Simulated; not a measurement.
# AuB2, PBE: a self-consistent calculation at fixed positions

Program: an electronic-structure code (development build), plane waves with its own PAW datasets. The cell is a known structure type with other elements put in, then strained and with its atoms displaced. It was generated, and needn't be a real material.

## Input

Lengths are in Å, energies in eV and positions fractional. Keys for the starting density, mixing and convergence are left out.

```yaml
crystal:
  lattice:
    - [-0.017106, 2.517832, 2.58279]
    - [2.492639, -0.034773, 2.600457]
    - [2.438131, 2.480991, 0.019735]
  atoms:
    - { symbol: Au, position: [0.962364, 0.019848, 0.993114] }
    - { symbol: B, position: [0.258516, 0.272231, 0.249795] }
    - { symbol: B, position: [0.784474, 0.749153, 0.756666] }
kpoints:
  mp_grid: { grid: [6, 6, 6], shift: [0.5, 0.5, 0.5] }
magnetization:
  spin_polarized: false
scf:
  occupations: { method: fermi_dirac }
  lower_state_search: "off"
hamiltonian:
  pseudopotentials: { kind: paw }
  xc: pbe
basis:
  ecutwfc: 420
```

## Result

- Free energy: -13457.2072 eV per cell, -4485.7357 eV per atom (its zero depends on the PAW datasets)
- Energy extrapolated to zero smearing: -13457.1907 eV per cell
- Valence electrons: 25
- k-points at the start of the run: 108
- Spin: not polarised

Electrons near each atom are the smooth valence density's integral over a sphere (radii in Å: Au 1.40, B 1.15). The spheres may overlap, only waves up to 11 Å⁻¹ are summed, and the values aren't ionic charges.

| Atom | Electrons |
|---|---|
| Au 1 | 18.71 |
| B 2 | 2.91 |
| B 3 | 2.96 |

Long-wave Fourier components of the smooth valence density, as its integral over the cell times exp(-iG·r), in electrons:

| h k l | d, Å | Re | Im |
|---|---|---|---|
| 0 1 0 | 2.955 | 11.2 | -1.42 |
| 1 0 0 | 2.928 | 11.2 | 2.67 |
| 1 1 1 | 2.900 | 11.0 | 1.79 |
| 0 0 1 | 2.870 | 11.2 | 0.49 |
| 1 1 0 | 2.582 | 7.99 | 1.54 |
| 1 0 1 | 2.516 | 7.47 | 3.01 |
| 0 1 1 | 2.473 | 7.67 | -0.61 |
| 2 1 1 | 1.803 | 5.75 | 1.96 |
| 0 1 -1 | 1.801 | 6.12 | -0.97 |
| 1 2 1 | 1.799 | 6.15 | 0.01 |
| 1 -1 0 | 1.790 | 5.76 | 1.92 |
| 1 0 -1 | 1.773 | 5.90 | 0.98 |
| 1 1 2 | 1.739 | 5.57 | 0.92 |
| 1 2 0 | 1.557 | 4.07 | 0.01 |

This state isn't known to be the ground state.
